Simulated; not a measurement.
# B4Pd2Sr2, a composed functional: a self-consistent calculation at fixed positions

Program: an electronic-structure code (development build), plane waves with its own PAW datasets. The cell is a known structure type with other elements put in, at an estimated volume. It was generated, and needn't be a real material.

## Input

Lengths are in Å, energies in eV and positions fractional. Keys for the starting density, mixing and convergence are left out.

```yaml
crystal:
  lattice:
    - [3.772322, 0.0, 0.0]
    - [1.886161, -4.618074, 0.0]
    - [0.0, 0.0, -6.836495]
  atoms:
    - { symbol: B, position: [0.14675, 0.7065, 0.44842] }
    - { symbol: B, position: [0.85325, 0.2935, 0.94842] }
    - { symbol: B, position: [0.85325, 0.2935, 0.55158] }
    - { symbol: B, position: [0.14675, 0.7065, 0.05158] }
    - { symbol: Pd, position: [0.28169, 0.43662, 0.75] }
    - { symbol: Pd, position: [0.71831, 0.56338, 0.25] }
    - { symbol: Sr, position: [0.43484, 0.13032, 0.25] }
    - { symbol: Sr, position: [0.56516, 0.86968, 0.75] }
kpoints:
  mp_grid: { grid: [3, 2, 2], shift: [0, 0, 0] }
magnetization:
  spin_polarized: false
scf:
  occupations: { method: cold, width: 0.1298 }
hamiltonian:
  pseudopotentials: { kind: paw }
  xc:
    exchange: pbe
    correlation: pbe
    exx: { coeff: 0.227, omega: 0.103 }
basis:
  ecutwfc: 420
```

## Result

The hybrid ran on the mesh above. Its free energy and density were then corrected to a 5×4×3 mesh, by adding the change that a PBE run showed between the two meshes.

- Free energy: -21661.3679 eV per cell, -2707.6710 eV per atom (its zero depends on the PAW datasets)
- Valence electrons: 68
- k-points at the start of the run: 8
- Spin: not polarised

Electrons near each atom are the smooth valence density's integral over a sphere (radii in Å: B 1.15, Pd 1.40, Sr 1.40). The spheres may overlap, only waves up to 11 Å⁻¹ are summed, and the values aren't ionic charges.

| Atom | Electrons |
|---|---|
| B 1 | 2.33 |
| B 2 | 2.33 |
| B 3 | 2.33 |
| B 4 | 2.33 |
| Pd 5 | 17.61 |
| Pd 6 | 17.61 |
| Sr 7 | 8.31 |
| Sr 8 | 8.31 |

Long-wave Fourier components of the smooth valence density, as its integral over the cell times exp(-iG·r), in electrons:

| h k l | d, Å | Re | Im |
|---|---|---|---|
| 0 1 0 | 4.618 | -20.2 | 0.00 |
| 0 1 1 | 3.827 | 4.05 | 0.00 |
| 0 1 -1 | 3.827 | -4.05 | 0.00 |
| 1 0 0 | 3.492 | -11.2 | 0.00 |
| 1 1 0 | 3.492 | -11.2 | 0.00 |
| 0 0 2 | 3.418 | -31.3 | 0.00 |
| 1 0 1 | 3.110 | 18.3 | 0.00 |
| 1 0 -1 | 3.110 | -18.3 | 0.00 |
| 1 1 1 | 3.110 | -18.3 | 0.00 |
| 1 1 -1 | 3.110 | 18.3 | 0.00 |
| 0 1 2 | 2.748 | 13.4 | 0.00 |
| 0 1 -2 | 2.748 | 13.4 | 0.00 |
| 1 0 2 | 2.443 | 11.8 | 0.00 |
| 1 0 -2 | 2.443 | 11.8 | 0.00 |

This state isn't known to be the ground state.
